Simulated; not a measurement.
# K2C2F, r2SCAN: a self-consistent calculation at fixed positions

Program: an electronic-structure code (development build), plane waves with its own PAW datasets. The cell is a crystal's, with a point defect. It was generated, and needn't be a real material.

## Input

Lengths are in Å, energies in eV and positions fractional. Keys for the starting density, mixing and convergence are left out.

```yaml
crystal:
  lattice:
    - [-0.01614, 4.730423, 0.002117]
    - [4.057321, -2.379207, -0.09644]
    - [1.519261, 2.357098, -7.591029]
  atoms:
    - { symbol: K, position: [0.995419, 0.985046, 0.003743] }
    - { symbol: K, position: [0.991956, 0.494566, 0.502753] }
    - { symbol: C, position: [0.482705, 0.717024, 0.766259] }
    - { symbol: C, position: [0.477814, 0.21877, 0.245824] }
    - { symbol: F, position: [0.723252, 0.270364, 0.85073] }
kpoints:
  mp_grid: { grid: [5, 5, 3], shift: [0.0, 0.0, 0.0] }
magnetization:
  spin_polarized: false
scf:
  occupations: { method: methfessel_paxton, width: 0.0321 }
  lower_state_search: "off"
hamiltonian:
  pseudopotentials: { kind: paw }
  xc: r2scan
basis:
  ecutwfc: 500
```

## Result

- Free energy: -4385.7187 eV per cell, -877.1437 eV per atom (its zero depends on the PAW datasets)
- Energy extrapolated to zero smearing: -4385.7186 eV per cell
- Valence electrons: 33
- k-points at the start of the run: 38
- Spin: not polarised

Electrons near each atom are the smooth valence density's integral over a sphere (radii in Å: K 1.40, C 1.06, F 0.96). The spheres may overlap, only waves up to 11 Å⁻¹ are summed, and the values aren't ionic charges.

| Atom | Electrons |
|---|---|
| K 1 | 7.81 |
| K 2 | 7.81 |
| C 3 | 2.92 |
| C 4 | 2.98 |
| F 5 | 6.60 |

Long-wave Fourier components of the smooth valence density, as its integral over the cell times exp(-iG·r), in electrons:

| h k l | d, Å | Re | Im |
|---|---|---|---|
| 0 0 1 | 7.554 | 4.59 | 5.40 |
| 1 -1 0 | 4.048 | -5.91 | -2.36 |
| 1 0 1 | 4.024 | -6.07 | 2.58 |
| 0 1 0 | 3.951 | -0.86 | -5.75 |
| 0 1 1 | 3.868 | 11.1 | -4.70 |
| 1 -1 1 | 3.822 | 4.64 | -5.76 |
| 1 0 0 | 3.804 | 5.64 | 5.90 |
| 0 0 2 | 3.777 | 4.83 | 5.77 |
| 1 -1 -1 | 3.358 | 11.3 | 3.28 |
| 1 0 2 | 3.343 | 10.6 | -2.45 |
| 0 1 -1 | 3.222 | 10.1 | -0.77 |
| 0 1 2 | 3.091 | 5.07 | 1.15 |
| 1 -1 2 | 3.003 | 2.54 | -4.79 |
| 1 0 -1 | 2.995 | 3.70 | 3.70 |

This state isn't known to be the ground state.
